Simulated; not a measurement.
# As2S2CdNi3N, r2SCAN +U: a self-consistent calculation at fixed positions

Program: an electronic-structure code (development build), plane waves with its own PAW datasets. The cell is a stack of two films. It was generated, and needn't be a real material.

## Input

Lengths are in Å, energies in eV and positions fractional. Keys for the starting density, mixing and convergence are left out.

```yaml
crystal:
  lattice:
    - [3.93078, -0.005205, -0.002484]
    - [0.00716, -5.376604, 0.020695]
    - [-0.004712, -0.028542, 7.447382]
  atoms:
    - { symbol: As, position: [0.464114, 0.342191, 0.116799] }
    - { symbol: As, position: [0.878639, 0.815346, 0.400984] }
    - { symbol: S, position: [0.335672, 0.80822, 0.164052] }
    - { symbol: S, position: [0.795949, 0.355368, 0.43593] }
    - { symbol: Cd, position: [0.750468, 0.820811, 0.662835] }
    - { symbol: Ni, position: [0.752555, 0.32549, 0.685075], spin: 2.0 }
    - { symbol: Ni, position: [0.218281, 0.578247, 0.847653], spin: 2.0 }
    - { symbol: Ni, position: [0.210663, 0.104271, 0.840809], spin: 2.0 }
    - { symbol: "N", position: [0.217475, 0.366721, 0.640264] }
kpoints:
  mp_grid: { grid: [5, 4, 3], shift: [0.5, 0.5, 0.5] }
magnetization:
  spin_polarized: true
scf:
  occupations: { method: gaussian, width: 0.0469 }
hamiltonian:
  pseudopotentials: { kind: paw }
  xc: r2scan
  hubbard: { projectors: atomic, sites: [{ species: Ni, l: d, u_eff: 1.72 }] }
basis:
  ecutwfc: 500
```

## Result

- Free energy: -37719.5869 eV per cell, -4191.0652 eV per atom (its zero depends on the PAW datasets)
- Energy extrapolated to zero smearing: -37719.5849 eV per cell
- Valence electrons: 121
- k-points at the start of the run: 30
- Spin: collinear
- Total spin moment of the cell: about 0.9 μB

Electrons near each atom are the smooth valence density's integral over a sphere (radii in Å: As 1.40, S 1.32, Cd 1.40, Ni 1.38, N 1.02). The spheres may overlap, only waves up to 11 Å⁻¹ are summed, and the values aren't ionic charges. The spin moments are the program's own, from other spheres that don't overlap.

| Atom | Electrons | Spin moment, μB |
|---|---|---|
| As 1 | 13.72 | 0.13 |
| As 2 | 14.47 | 0.00 |
| S 3 | 5.12 | -0.01 |
| S 4 | 5.68 | -0.01 |
| Cd 5 | 19.31 | 0.00 |
| Ni 6 | 18.56 | -0.12 |
| Ni 7 | 17.71 | 0.29 |
| Ni 8 | 17.49 | 0.68 |
| N 9 | 4.75 | -0.13 |

Long-wave Fourier components of the smooth valence density, as its integral over the cell times exp(-iG·r), in electrons:

| h k l | d, Å | Re | Im |
|---|---|---|---|
| 0 0 1 | 7.447 | -3.43 | 39.6 |
| 0 1 0 | 5.377 | -7.53 | -2.72 |
| 0 1 1 | 4.375 | 0.01 | -14.9 |
| 0 1 -1 | 4.343 | -12.2 | -10.6 |
| 1 0 0 | 3.931 | 4.08 | 3.11 |
| 0 0 2 | 3.724 | -23.5 | -1.69 |
| 1 0 -1 | 3.478 | -15.0 | -48.6 |
| 1 0 1 | 3.474 | -10.9 | -29.2 |
| 1 1 0 | 3.177 | -1.42 | 16.7 |
| 1 -1 0 | 3.169 | 15.8 | -6.94 |
| 0 1 2 | 3.072 | -11.8 | 11.3 |
| 0 1 -2 | 3.050 | 13.1 | -3.34 |
| 1 1 1 | 2.926 | 15.9 | -5.46 |
| 1 -1 -1 | 2.922 | 6.38 | 2.95 |

This state isn't known to be the ground state.
